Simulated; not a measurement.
# Al2Ti6, PBEsol with spin-orbit coupling: a self-consistent calculation at fixed positions

Program: an electronic-structure code (development build), plane waves with its own PAW datasets. The cell is strained, with displaced atoms. It was generated, and needn't be a real material.

## Input

Lengths are in Å, energies in eV and positions fractional. Keys for the starting density, mixing and convergence are left out.

```yaml
crystal:
  lattice:
    - [2.844282, 4.925112, -0.005631]
    - [-5.693765, 0.002997, 0.003377]
    - [-0.002718, -0.003664, 4.584881]
  atoms:
    - { symbol: Al, position: [0.676358, 0.331644, 0.26275] }
    - { symbol: Al, position: [0.330563, 0.658067, 0.725951] }
    - { symbol: Ti, position: [0.669727, 0.815477, 0.261911], spin: 1, spin_axis: [-0.00059, -0.0008, 1.0] }
    - { symbol: Ti, position: [0.822918, 0.681781, 0.74712], spin: 1, spin_axis: [-0.00059, -0.0008, 1.0] }
    - { symbol: Ti, position: [0.171254, 0.831982, 0.251044], spin: 1, spin_axis: [-0.00059, -0.0008, 1.0] }
    - { symbol: Ti, position: [0.344435, 0.172669, 0.739626], spin: 1, spin_axis: [-0.00059, -0.0008, 1.0] }
    - { symbol: Ti, position: [0.165797, 0.339873, 0.255627], spin: 1, spin_axis: [-0.00059, -0.0008, 1.0] }
    - { symbol: Ti, position: [0.842634, 0.17567, 0.730788], spin: 1, spin_axis: [-0.00059, -0.0008, 1.0] }
kpoints:
  mp_grid: { grid: [4, 4, 4], shift: [0.0, 0.0, 0.5] }
magnetization:
  noncollinear: true
  spin_orbit: true
scf:
  occupations: { method: fermi_dirac }
hamiltonian:
  pseudopotentials: { kind: paw_fr }
  xc: pbesol
basis:
  ecutwfc: 420
```

## Result

- Free energy: -15894.8662 eV per cell, -1986.8583 eV per atom (its zero depends on the PAW datasets)
- Energy extrapolated to zero smearing: -15894.7520 eV per cell
- Valence electrons: 78
- k-points at the start of the run: 64
- Spin: spinor wavefunctions, with every site's spin moment under 0.01 μB

Electrons near each atom are the smooth valence density's integral over a sphere (radii in Å: Al 1.40, Ti 1.40). The spheres may overlap, only waves up to 11 Å⁻¹ are summed, and the values aren't ionic charges.

| Atom | Electrons |
|---|---|
| Al 1 | 2.38 |
| Al 2 | 2.40 |
| Ti 3 | 11.08 |
| Ti 4 | 11.08 |
| Ti 5 | 11.03 |
| Ti 6 | 11.03 |
| Ti 7 | 11.07 |
| Ti 8 | 11.06 |

Long-wave Fourier components of the smooth valence density, as its integral over the cell times exp(-iG·r), in electrons:

| h k l | d, Å | Re | Im |
|---|---|---|---|
| 0 1 0 | 4.932 | 6.60 | 0.68 |
| 1 -1 0 | 4.928 | 9.41 | 0.56 |
| 1 0 0 | 4.927 | 7.49 | 0.39 |
| 0 0 1 | 4.585 | -3.48 | -0.07 |
| 1 -1 -1 | 3.360 | -11.8 | -1.71 |
| 1 0 -1 | 3.359 | 12.6 | -0.12 |
| 0 1 1 | 3.358 | 12.3 | 1.88 |
| 0 1 -1 | 3.358 | -13.6 | -0.29 |
| 1 0 1 | 3.354 | -12.7 | -1.26 |
| 1 -1 1 | 3.354 | 11.3 | -0.34 |
| 1 -2 0 | 2.847 | -13.0 | -4.17 |
| 1 1 0 | 2.846 | -13.0 | -0.38 |
| 2 -1 0 | 2.844 | -13.1 | 4.50 |
| 0 2 0 | 2.466 | -21.1 | 0.66 |

This state isn't known to be the ground state.
